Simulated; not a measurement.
# InLu3N, a composed functional: a self-consistent calculation at fixed positions

Program: an electronic-structure code (development build), plane waves with its own PAW datasets. The cell is strained, with displaced atoms. It was generated, and needn't be a real material.

## Input

Lengths are in Å, energies in eV and positions fractional. Keys for the starting density, mixing and convergence are left out.

```yaml
crystal:
  lattice:
    - [4.630519, 0.013569, 0.026118]
    - [0.013569, 4.604788, -0.089181]
    - [0.026118, -0.089181, 4.578583]
  atoms:
    - { symbol: In, position: [0.018184, 0.992094, 0.999816] }
    - { symbol: Lu, position: [0.513773, 0.500388, 0.982645] }
    - { symbol: Lu, position: [0.983988, 0.488433, 0.482852] }
    - { symbol: Lu, position: [0.508865, 0.980272, 0.495288] }
    - { symbol: "N", position: [0.488944, 0.478904, 0.499531] }
kpoints:
  mp_grid: { grid: [2, 2, 2], shift: [0, 0, 0] }
magnetization:
  spin_polarized: false
scf:
  occupations: { method: fermi_dirac, width: 0.0828 }
hamiltonian:
  pseudopotentials: { kind: paw }
  xc: { exchange: pbe, correlation: pbe, exx: { coeff: 0.169 } }
basis:
  ecutwfc: 420
```

## Result

The hybrid ran on the mesh above. Its free energy and density were then corrected to a 4×4×4 mesh, by adding the change that a PBE run showed between the two meshes.

- Free energy: -50180.8046 eV per cell, -10036.1609 eV per atom (its zero depends on the PAW datasets)
- Valence electrons: 93
- k-points at the start of the run: 8
- Spin: not polarised

Electrons near each atom are the smooth valence density's integral over a sphere (radii in Å: In 1.40, Lu 1.40, N 1.02). The spheres may overlap, only waves up to 11 Å⁻¹ are summed, and the values aren't ionic charges.

| Atom | Electrons |
|---|---|
| In 1 | 11.65 |
| Lu 2 | 23.08 |
| Lu 3 | 23.05 |
| Lu 4 | 23.08 |
| N 5 | 4.99 |

Long-wave Fourier components of the smooth valence density, as its integral over the cell times exp(-iG·r), in electrons:

| h k l | d, Å | Re | Im |
|---|---|---|---|
| 1 0 0 | 4.630 | -15.1 | 3.62 |
| 0 1 0 | 4.602 | -15.0 | 1.06 |
| 0 0 1 | 4.576 | -15.0 | -0.59 |
| 0 1 -1 | 3.310 | -6.00 | 0.57 |
| 1 1 0 | 3.274 | -5.99 | -5.73 |
| 1 0 1 | 3.273 | -5.79 | -5.27 |
| 1 -1 0 | 3.254 | -6.01 | -0.36 |
| 1 0 -1 | 3.236 | -5.92 | 1.40 |
| 0 1 1 | 3.183 | -6.17 | -0.54 |
| 1 -1 1 | 2.698 | 51.4 | -0.73 |
| 1 1 -1 | 2.688 | 51.4 | -2.57 |
| 1 1 1 | 2.639 | 50.4 | 5.20 |
| 1 -1 -1 | 2.608 | 49.8 | -8.41 |
| 2 0 0 | 2.315 | 50.8 | -2.14 |

This state isn't known to be the ground state.
